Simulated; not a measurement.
# K2Ir2In8, r2SCAN: a self-consistent calculation at fixed positions

Program: an electronic-structure code (development build), plane waves with its own PAW datasets. The cell is a known structure type with other elements put in, at an estimated volume. It was generated, and needn't be a real material.

## Input

Lengths are in Å, energies in eV and positions fractional. Keys for the starting density, mixing and convergence are left out.

```yaml
crystal:
  lattice:
    - [8.70143324, 0.0, 0.0]
    - [0.0, 4.42603086, 0.0]
    - [0.0, 0.0, 7.96077444]
  atoms:
    - { symbol: K, position: [0.25, 0.0, 0.60801] }
    - { symbol: K, position: [0.75, 0.0, 0.39199] }
    - { symbol: Ir, position: [0.25, 0.0, 0.18371] }
    - { symbol: Ir, position: [0.75, 0.0, 0.81629] }
    - { symbol: In, position: [0.06853, 0.5, 0.2991] }
    - { symbol: In, position: [0.43147, 0.5, 0.2991] }
    - { symbol: In, position: [0.56853, 0.5, 0.7009] }
    - { symbol: In, position: [0.93147, 0.5, 0.7009] }
    - { symbol: In, position: [0.25, 0.5, 0.94534] }
    - { symbol: In, position: [0.75, 0.5, 0.05466] }
    - { symbol: In, position: [0.0, 0.0, 0.0] }
    - { symbol: In, position: [0.5, 0.0, 0.0] }
kpoints:
  mp_grid: { grid: [2, 4, 3], shift: [0.0, 0.5, 0.5] }
magnetization:
  spin_polarized: false
scf:
  occupations: { method: methfessel_paxton, width: 0.0705 }
  lower_state_search: "off"
hamiltonian:
  pseudopotentials: { kind: paw }
  xc: r2scan
basis:
  ecutwfc: 500
```

## Result

- Free energy: -71879.8621 eV per cell, -5989.9885 eV per atom (its zero depends on the PAW datasets)
- Energy extrapolated to zero smearing: -71879.8611 eV per cell
- Valence electrons: 156
- k-points at the start of the run: 8
- Spin: not polarised

Electrons near each atom are the smooth valence density's integral over a sphere (radii in Å: K 1.40, Ir 1.40, In 1.40). The spheres may overlap, only waves up to 11 Å⁻¹ are summed, and the values aren't ionic charges.

| Atom | Electrons |
|---|---|
| K 1 | 7.87 |
| K 2 | 7.87 |
| Ir 3 | 15.99 |
| Ir 4 | 15.99 |
| In 5 | 11.41 |
| In 6 | 11.41 |
| In 7 | 11.41 |
| In 8 | 11.41 |
| In 9 | 11.46 |
| In 10 | 11.46 |
| In 11 | 11.57 |
| In 12 | 11.57 |

Long-wave Fourier components of the smooth valence density, as its integral over the cell times exp(-iG·r), in electrons:

| h k l | d, Å | Re | Im |
|---|---|---|---|
| 0 0 1 | 7.961 | 31.7 | 0.00 |
| 1 0 1 | 5.873 | -27.8 | 0.00 |
| 1 0 -1 | 5.873 | 27.8 | 0.00 |
| 0 1 0 | 4.426 | 0.35 | 0.00 |
| 2 0 0 | 4.351 | -13.9 | 0.00 |
| 0 0 2 | 3.980 | -11.6 | 0.00 |
| 0 1 1 | 3.868 | 12.6 | 0.00 |
| 0 1 -1 | 3.868 | 12.6 | 0.00 |
| 2 0 1 | 3.818 | -6.71 | 0.00 |
| 2 0 -1 | 3.818 | -6.71 | 0.00 |
| 1 0 2 | 3.620 | -9.12 | 0.00 |
| 1 0 -2 | 3.620 | 9.12 | 0.00 |
| 1 1 1 | 3.535 | -6.23 | 0.00 |
| 1 1 -1 | 3.535 | 6.23 | 0.00 |

This state isn't known to be the ground state.
